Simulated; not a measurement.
# CaRhAl4Si2, PBE: a self-consistent calculation at fixed positions

Program: an electronic-structure code (development build), plane waves with its own PAW datasets. The cell is a known structure type with other elements put in, then strained and with its atoms displaced. It was generated, and needn't be a real material.

## Input

Lengths are in Å, energies in eV and positions fractional. Keys for the starting density, mixing and convergence are left out.

```yaml
crystal:
  lattice:
    - [4.140764, -0.034378, -0.052772]
    - [-0.034378, 4.184573, 0.002551]
    - [-0.104749, 0.005064, 8.173024]
  atoms:
    - { symbol: Ca, position: [0.034145, 0.040389, 0.508514] }
    - { symbol: Rh, position: [0.002772, 0.016993, 0.018066] }
    - { symbol: Al, position: [0.991655, 0.437713, 0.184086] }
    - { symbol: Al, position: [0.497278, 0.978072, 0.185181] }
    - { symbol: Al, position: [0.979854, 0.556482, 0.849138] }
    - { symbol: Al, position: [0.538621, 0.973165, 0.856401] }
    - { symbol: Si, position: [0.518205, 0.47046, 0.353985] }
    - { symbol: Si, position: [0.507367, 0.553064, 0.663508] }
kpoints:
  mp_grid: { grid: [4, 4, 3], shift: [0.0, 0.0, 0.5] }
magnetization:
  spin_polarized: false
scf:
  occupations: { method: fermi_dirac }
  lower_state_search: "off"
hamiltonian:
  pseudopotentials: { kind: paw }
  xc: pbe
basis:
  ecutwfc: 420
```

## Result

- Free energy: -11644.0298 eV per cell, -1455.5037 eV per atom (its zero depends on the PAW datasets)
- Energy extrapolated to zero smearing: -11643.9952 eV per cell
- Valence electrons: 47
- k-points at the start of the run: 26
- Spin: not polarised

Electrons near each atom are the smooth valence density's integral over a sphere (radii in Å: Ca 1.40, Rh 1.40, Al 1.40, Si 1.40). The spheres may overlap, only waves up to 11 Å⁻¹ are summed, and the values aren't ionic charges.

| Atom | Electrons |
|---|---|
| Ca 1 | 8.48 |
| Rh 2 | 16.83 |
| Al 3 | 2.52 |
| Al 4 | 2.39 |
| Al 5 | 2.38 |
| Al 6 | 2.46 |
| Si 7 | 3.53 |
| Si 8 | 3.46 |

Long-wave Fourier components of the smooth valence density, as its integral over the cell times exp(-iG·r), in electrons:

| h k l | d, Å | Re | Im |
|---|---|---|---|
| 0 0 1 | 8.171 | 7.90 | -1.69 |
| 0 1 0 | 4.184 | 16.2 | -2.57 |
| 1 0 0 | 4.139 | 16.0 | -0.86 |
| 0 0 2 | 4.085 | 15.9 | -2.99 |
| 1 0 -1 | 3.731 | 8.22 | 2.45 |
| 0 1 1 | 3.726 | 6.54 | -0.74 |
| 0 1 -1 | 3.723 | 9.65 | 1.62 |
| 1 0 1 | 3.655 | 7.81 | 0.13 |
| 1 -1 0 | 2.967 | 16.4 | 1.39 |
| 1 0 -2 | 2.946 | 16.8 | 1.56 |
| 0 1 2 | 2.925 | 16.0 | -5.64 |
| 0 1 -2 | 2.922 | 16.4 | 0.43 |
| 1 1 0 | 2.919 | 15.4 | -4.23 |
| 1 0 2 | 2.871 | 15.6 | -4.39 |

This state isn't known to be the ground state.
